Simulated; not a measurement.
# ReTmO6Ba2, PBE: a self-consistent calculation at fixed positions

Program: an electronic-structure code (development build), plane waves with its own PAW datasets. The cell is strained, with displaced atoms. It was generated, and needn't be a real material.

## Input

Lengths are in Å, energies in eV and positions fractional. Keys for the starting density, mixing and convergence are left out.

```yaml
crystal:
  lattice:
    - [0.00126, 4.250335, 4.250232]
    - [4.247588, -0.00073, 4.252222]
    - [4.243509, 4.248246, 0.003349]
  atoms:
    - { symbol: Re, position: [0.01106, 0.983431, 0.00818] }
    - { symbol: Tm, position: [0.500961, 0.487214, 0.505388] }
    - { symbol: O, position: [0.752205, 0.241289, 0.252403] }
    - { symbol: O, position: [0.240253, 0.754082, 0.261969] }
    - { symbol: O, position: [0.261346, 0.733278, 0.7817] }
    - { symbol: O, position: [0.735306, 0.250401, 0.763873] }
    - { symbol: O, position: [0.247542, 0.237769, 0.769009] }
    - { symbol: O, position: [0.753299, 0.741094, 0.219624] }
    - { symbol: Ba, position: [0.236408, 0.248553, 0.278293] }
    - { symbol: Ba, position: [0.73733, 0.73564, 0.769552] }
kpoints:
  mp_grid: { grid: [4, 4, 4], shift: [0.0, 0.0, 0.5] }
magnetization:
  spin_polarized: false
scf:
  occupations: { method: fermi_dirac }
  lower_state_search: "off"
hamiltonian:
  pseudopotentials: { kind: paw }
  xc: pbe
basis:
  ecutwfc: 420
```

## Result

- Free energy: -39092.3347 eV per cell, -3909.2335 eV per atom (its zero depends on the PAW datasets)
- Energy extrapolated to zero smearing: -39092.1263 eV per cell
- Valence electrons: 94
- k-points at the start of the run: 32
- Spin: not polarised

Electrons near each atom are the smooth valence density's integral over a sphere (radii in Å: Re 1.40, Tm 1.40, O 0.95, Ba 1.40). The spheres may overlap, only waves up to 11 Å⁻¹ are summed, and the values aren't ionic charges.

| Atom | Electrons |
|---|---|
| Re 1 | 13.54 |
| Tm 2 | 21.43 |
| O 3 | 5.64 |
| O 4 | 5.65 |
| O 5 | 5.65 |
| O 6 | 5.63 |
| O 7 | 5.65 |
| O 8 | 5.63 |
| Ba 9 | 7.36 |
| Ba 10 | 7.37 |

Long-wave Fourier components of the smooth valence density, as its integral over the cell times exp(-iG·r), in electrons:

| h k l | d, Å | Re | Im |
|---|---|---|---|
| 0 1 0 | 4.908 | -8.48 | -0.45 |
| 1 1 1 | 4.907 | -7.66 | -1.18 |
| 1 0 0 | 4.905 | -8.21 | -0.59 |
| 0 0 1 | 4.902 | -5.49 | 0.07 |
| 1 0 1 | 4.250 | 28.2 | -2.43 |
| 1 1 0 | 4.250 | 28.6 | 0.65 |
| 0 1 1 | 4.245 | 28.4 | 2.90 |
| 2 1 1 | 3.005 | 21.5 | -2.12 |
| 1 2 1 | 3.005 | 21.6 | 0.94 |
| 0 1 -1 | 3.004 | 21.2 | 5.20 |
| 1 -1 0 | 3.004 | 21.5 | -2.87 |
| 1 1 2 | 3.002 | 21.3 | 2.06 |
| 1 0 -1 | 3.001 | 21.4 | 3.06 |
| 2 2 1 | 2.563 | -6.74 | -1.50 |

This state isn't known to be the ground state.
